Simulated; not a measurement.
# Fe2O4H2, PBE +U with spin-orbit coupling: a self-consistent calculation at fixed positions

Program: an electronic-structure code (development build), plane waves with its own PAW datasets. The cell is strained, with displaced atoms. It was generated, and needn't be a real material.

## Input

Lengths are in Å, energies in eV and positions fractional. Keys for the starting density, mixing and convergence are left out.

```yaml
crystal:
  lattice:
    - [-3.942155, -0.023678, 0.06385]
    - [-0.050486, -0.077539, 2.997611]
    - [0.013027, 6.02255, 1.340307]
  atoms:
    - { symbol: Fe, position: [0.729297, 0.322325, 0.360303], spin: 4, spin_axis: [0.84259, -0.17576, 0.50906] }
    - { symbol: Fe, position: [0.253176, 0.638639, 0.655253], spin: 4, spin_axis: [0.84259, -0.17576, 0.50906] }
    - { symbol: O, position: [0.793855, 0.712511, 0.548799] }
    - { symbol: O, position: [0.202979, 0.25075, 0.447206] }
    - { symbol: O, position: [0.712922, 0.931791, 0.144969] }
    - { symbol: O, position: [0.258057, 0.064055, 0.860421] }
    - { symbol: H, position: [0.005627, 0.011512, 0.973162] }
    - { symbol: H, position: [0.524435, 0.981987, 0.99053] }
kpoints:
  mp_grid: { grid: [5, 6, 3], shift: [0.0, 0.0, 0.5] }
magnetization:
  noncollinear: true
  spin_orbit: true
scf:
  occupations: { method: fermi_dirac }
hamiltonian:
  pseudopotentials: { kind: paw_fr }
  xc: pbe
  hubbard:
    projectors: all-electron-ortho-atomic
    sites: [{ species: Fe, l: d, u_eff: 2.34 }]
basis:
  ecutwfc: 420
```

## Result

- Free energy: -11257.8079 eV per cell, -1407.2260 eV per atom (its zero depends on the PAW datasets)
- Energy extrapolated to zero smearing: -11257.7991 eV per cell
- Valence electrons: 58
- k-points at the start of the run: 90
- Spin: spinor wavefunctions
- Total spin moment of the cell: about (0.1, 0.0, 0.0) μB

Electrons near each atom are the smooth valence density's integral over a sphere (radii in Å: Fe 1.40, O 0.95, H 0.66). The spheres may overlap, only waves up to 11 Å⁻¹ are summed, and the values aren't ionic charges. The spin moments are the program's own, under a smooth weight round each atom that overlaps its neighbours', so an atom can show some of a neighbour's spin and they needn't add up to the total.

| Atom | Electrons | Spin moment (x, y, z), μB |
|---|---|---|
| Fe 1 | 16.30 | 0.36, -2.89, -2.45 |
| Fe 2 | 16.20 | -0.29, 2.88, 2.46 |
| O 3 | 5.81 | 0.03, -0.15, -0.13 |
| O 4 | 5.77 | 0.00, 0.09, 0.08 |
| O 5 | 5.77 | 0.04, -0.33, -0.28 |
| O 6 | 5.83 | -0.04, 0.36, 0.31 |
| H 7 | 0.64 | 0.00, 0.03, 0.03 |
| H 8 | 0.77 | 0.00, -0.01, -0.01 |

Eigenvalues of the Hubbard occupation matrices (spin and orbital together):

- Fe 1 3d: 0.11 0.12 0.15 0.27 0.31 0.96 0.98 0.99 1.00 1.00
- Fe 2 3d: 0.10 0.13 0.17 0.28 0.31 0.98 0.99 1.00 1.00 1.00

Long-wave Fourier components of the smooth valence density, as its integral over the cell times exp(-iG·r), in electrons:

| h k l | d, Å | Re | Im |
|---|---|---|---|
| 0 0 1 | 6.055 | -19.2 | 0.71 |
| 1 0 0 | 3.940 | -0.44 | -0.17 |
| 1 0 -1 | 3.319 | -25.4 | -2.71 |
| 1 0 1 | 3.286 | 20.8 | 0.65 |
| 0 0 2 | 3.027 | 0.11 | 0.99 |
| 0 1 0 | 2.942 | -3.92 | -1.45 |
| 0 1 1 | 2.872 | -0.44 | -0.70 |
| 0 1 -1 | 2.466 | 25.6 | 3.71 |
| 1 0 -2 | 2.414 | 9.19 | 2.07 |
| 1 1 0 | 2.397 | 5.40 | 1.63 |
| 1 0 2 | 2.388 | -4.74 | 1.56 |
| 1 1 1 | 2.353 | -8.40 | -1.11 |
| 0 1 2 | 2.347 | 24.1 | 1.12 |
| 1 -1 0 | 2.319 | -6.41 | 0.56 |

This state isn't known to be the ground state.
